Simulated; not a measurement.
# Ba2CoMoO6, PBE: a self-consistent calculation at fixed positions

Program: an electronic-structure code (development build), plane waves with its own PAW datasets. The cell is a known structure type with other elements put in, at an estimated volume. It was generated, and needn't be a real material.

## Input

Lengths are in Å, energies in eV and positions fractional. Keys for the starting density, mixing and convergence are left out.

```yaml
crystal:
  lattice:
    - [0.0, 3.993206, 3.993206]
    - [3.993206, 0.0, 3.993206]
    - [3.993206, 3.993206, 0.0]
  atoms:
    - { symbol: Ba, position: [0.25, 0.25, 0.25] }
    - { symbol: Ba, position: [0.75, 0.75, 0.75] }
    - { symbol: Co, position: [0.0, 0.0, 0.0] }
    - { symbol: Mo, position: [0.5, 0.5, 0.5] }
    - { symbol: O, position: [0.7395, 0.2605, 0.2605] }
    - { symbol: O, position: [0.2605, 0.7395, 0.2605] }
    - { symbol: O, position: [0.2605, 0.7395, 0.7395] }
    - { symbol: O, position: [0.7395, 0.2605, 0.7395] }
    - { symbol: O, position: [0.2605, 0.2605, 0.7395] }
    - { symbol: O, position: [0.7395, 0.7395, 0.2605] }
kpoints:
  mp_grid: { grid: [4, 4, 4], shift: [0.0, 0.0, 0.0] }
magnetization:
  spin_polarized: false
scf:
  occupations: { method: fermi_dirac }
  lower_state_search: "off"
hamiltonian:
  pseudopotentials: { kind: paw }
  xc: pbe
basis:
  ecutwfc: 420
```

## Result

- Free energy: -25392.4421 eV per cell, -2539.2442 eV per atom (its zero depends on the PAW datasets)
- Energy extrapolated to zero smearing: -25392.3743 eV per cell
- Valence electrons: 87
- k-points at the start of the run: 8
- Spin: not polarised

Electrons near each atom are the smooth valence density's integral over a sphere (radii in Å: Ba 1.40, Co 1.39, Mo 1.40, O 0.95). The spheres may overlap, only waves up to 11 Å⁻¹ are summed, and the values aren't ionic charges.

| Atom | Electrons |
|---|---|
| Ba 1 | 7.43 |
| Ba 2 | 7.43 |
| Co 3 | 16.68 |
| Mo 4 | 13.85 |
| O 5 | 5.72 |
| O 6 | 5.72 |
| O 7 | 5.72 |
| O 8 | 5.72 |
| O 9 | 5.72 |
| O 10 | 5.72 |

Long-wave Fourier components of the smooth valence density, as its integral over the cell times exp(-iG·r), in electrons:

| h k l | d, Å | Re | Im |
|---|---|---|---|
| 0 0 1 | 4.611 | 2.16 | 0.00 |
| 0 1 0 | 4.611 | 2.16 | 0.00 |
| 1 0 0 | 4.611 | 2.16 | 0.00 |
| 1 1 1 | 4.611 | 2.16 | 0.00 |
| 0 1 1 | 3.993 | 23.4 | 0.00 |
| 1 0 1 | 3.993 | 23.4 | 0.00 |
| 1 1 0 | 3.993 | 23.4 | 0.00 |
| 0 1 -1 | 2.824 | 16.8 | 0.00 |
| 1 0 -1 | 2.824 | 16.8 | 0.00 |
| 1 1 2 | 2.824 | 16.8 | 0.00 |
| 1 2 1 | 2.824 | 16.8 | 0.00 |
| 1 -1 0 | 2.824 | 16.8 | 0.00 |
| 2 1 1 | 2.824 | 16.8 | 0.00 |
| 0 1 2 | 2.408 | 5.74 | 0.00 |

This state isn't known to be the ground state.
